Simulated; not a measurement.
# Pb2Ag2Br2O2, HSE06: a self-consistent calculation at fixed positions

Program: an electronic-structure code (development build), plane waves with its own PAW datasets. The cell is strained, with displaced atoms. It was generated, and needn't be a real material.

## Input

Lengths are in Å, energies in eV and positions fractional. Keys for the starting density, mixing and convergence are left out.

```yaml
crystal:
  lattice:
    - [4.07232, 0.016564, 0.072035]
    - [0.016564, 3.922203, -0.127676]
    - [0.200307, -0.35503, 11.558989]
  atoms:
    - { symbol: Pb, position: [0.251021, 0.266788, 0.890733] }
    - { symbol: Pb, position: [0.765165, 0.752228, 0.108405] }
    - { symbol: Ag, position: [0.249798, 0.246488, 0.347805] }
    - { symbol: Ag, position: [0.753444, 0.758812, 0.659334] }
    - { symbol: Br, position: [0.269254, 0.271018, 0.597214] }
    - { symbol: Br, position: [0.756912, 0.758777, 0.404947] }
    - { symbol: O, position: [0.748061, 0.235027, 0.000108] }
    - { symbol: O, position: [0.240389, 0.735583, 0.002452] }
kpoints:
  mp_grid: { grid: [3, 3, 1], shift: [0, 0, 0] }
magnetization:
  spin_polarized: false
scf:
  occupations: { method: cold, width: 0.0179 }
hamiltonian:
  pseudopotentials: { kind: paw }
  xc: hse06
basis:
  ecutwfc: 420
```

## Result

The hybrid ran on the mesh above. Its free energy and density were then corrected to a 5×5×2 mesh, by adding the change that a PBE run showed between the two meshes.

- Free energy: -45711.7084 eV per cell, -5713.9635 eV per atom (its zero depends on the PAW datasets)
- Valence electrons: 92
- k-points at the start of the run: 5
- Spin: not polarised

Electrons near each atom are the smooth valence density's integral over a sphere (radii in Å: Pb 1.40, Ag 1.40, Br 1.40, O 0.95). The spheres may overlap, only waves up to 11 Å⁻¹ are summed, and the values aren't ionic charges.

| Atom | Electrons |
|---|---|
| Pb 1 | 11.93 |
| Pb 2 | 11.93 |
| Ag 3 | 17.83 |
| Ag 4 | 17.82 |
| Br 5 | 6.10 |
| Br 6 | 6.10 |
| O 7 | 5.63 |
| O 8 | 5.66 |

Long-wave Fourier components of the smooth valence density, as its integral over the cell times exp(-iG·r), in electrons:

| h k l | d, Å | Re | Im |
|---|---|---|---|
| 0 0 1 | 11.536 | 1.00 | 0.49 |
| 0 0 2 | 5.768 | 7.29 | 0.35 |
| 1 0 0 | 4.070 | 1.07 | 0.00 |
| 0 1 0 | 3.916 | 0.05 | 0.07 |
| 1 0 1 | 3.882 | -6.90 | -0.23 |
| 0 0 3 | 3.845 | 32.3 | -2.29 |
| 1 0 -1 | 3.796 | 8.78 | 1.22 |
| 0 1 -1 | 3.782 | 6.81 | 1.24 |
| 0 1 1 | 3.639 | -8.72 | -0.10 |
| 1 0 2 | 3.383 | 35.2 | -1.48 |
| 0 1 -2 | 3.340 | -35.8 | -0.23 |
| 1 0 -2 | 3.272 | -34.3 | -0.41 |
| 0 1 2 | 3.148 | 33.3 | -1.60 |
| 0 0 4 | 2.884 | -26.0 | 1.27 |

This state isn't known to be the ground state.
